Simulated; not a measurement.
# Yb4Pt4, PBE +U: a self-consistent calculation at fixed positions

Program: an electronic-structure code (development build), plane waves with its own PAW datasets. The cell matches entry 1523928 of the Crystallography Open Database, at 1.000 times its volume per atom.

## Input

Lengths are in Å, energies in eV and positions fractional. Keys for the starting density, mixing and convergence are left out.

```yaml
crystal:
  lattice:
    - [6.80462265, 0.0, 0.0]
    - [0.0, 4.41575512, 0.0]
    - [0.0, 0.0, 5.49169546]
  atoms:
    - { symbol: Yb, position: [0.185, 0.25, 0.144] }
    - { symbol: Yb, position: [0.315, 0.75, 0.644] }
    - { symbol: Yb, position: [0.685, 0.25, 0.356] }
    - { symbol: Yb, position: [0.815, 0.75, 0.856] }
    - { symbol: Pt, position: [0.04, 0.25, 0.653] }
    - { symbol: Pt, position: [0.46, 0.75, 0.153] }
    - { symbol: Pt, position: [0.54, 0.25, 0.847] }
    - { symbol: Pt, position: [0.96, 0.75, 0.347] }
kpoints:
  mp_grid: { grid: [3, 4, 4], shift: [0.5, 0.0, 0.0] }
magnetization:
  spin_polarized: false
scf:
  occupations: { method: fermi_dirac }
hamiltonian:
  pseudopotentials: { kind: paw }
  xc: pbe
  hubbard: { projectors: atomic, sites: [{ species: Yb, l: f, u_eff: 5.4 }] }
basis:
  ecutwfc: 420
```

## Result

- Free energy: -105277.4765 eV per cell, -13159.6846 eV per atom (its zero depends on the PAW datasets)
- Energy extrapolated to zero smearing: -105277.4259 eV per cell
- Valence electrons: 168
- k-points at the start of the run: 18
- Spin: not polarised

Electrons near each atom are the smooth valence density's integral over a sphere (radii in Å: Yb 1.40, Pt 1.40). The spheres may overlap, only waves up to 11 Å⁻¹ are summed, and the values aren't ionic charges.

| Atom | Electrons |
|---|---|
| Yb 1 | 22.29 |
| Yb 2 | 22.29 |
| Yb 3 | 22.29 |
| Yb 4 | 22.29 |
| Pt 5 | 17.09 |
| Pt 6 | 17.09 |
| Pt 7 | 17.09 |
| Pt 8 | 17.09 |

Eigenvalues of the Hubbard occupation matrices (for one spin):

- Yb 1 4f: 0.98 0.99 0.99 0.99 0.99 0.99 0.99
- Yb 2 4f: 0.98 0.99 0.99 0.99 0.99 0.99 0.99
- Yb 3 4f: 0.98 0.99 0.99 0.99 0.99 0.99 0.99
- Yb 4 4f: 0.98 0.99 0.99 0.99 0.99 0.99 0.99

Long-wave Fourier components of the smooth valence density, as its integral over the cell times exp(-iG·r), in electrons:

| h k l | d, Å | Re | Im |
|---|---|---|---|
| 1 0 1 | 4.274 | -11.8 | 0.00 |
| 1 0 -1 | 4.274 | -11.8 | 0.00 |
| 0 1 1 | 3.441 | -15.8 | 0.00 |
| 0 1 -1 | 3.441 | 15.8 | 0.00 |
| 2 0 0 | 3.402 | -6.05 | 0.00 |
| 1 1 1 | 3.071 | -31.7 | 0.00 |
| 1 1 -1 | 3.071 | -31.7 | 0.00 |
| 1 -1 1 | 3.071 | 31.7 | 0.00 |
| 1 -1 -1 | 3.071 | 31.7 | 0.00 |
| 2 0 1 | 2.892 | -20.5 | 0.00 |
| 2 0 -1 | 2.892 | 20.5 | 0.00 |
| 0 0 2 | 2.746 | -28.7 | 0.00 |
| 2 1 0 | 2.695 | -63.9 | 0.00 |
| 2 -1 0 | 2.695 | 63.9 | 0.00 |

This state isn't known to be the ground state.
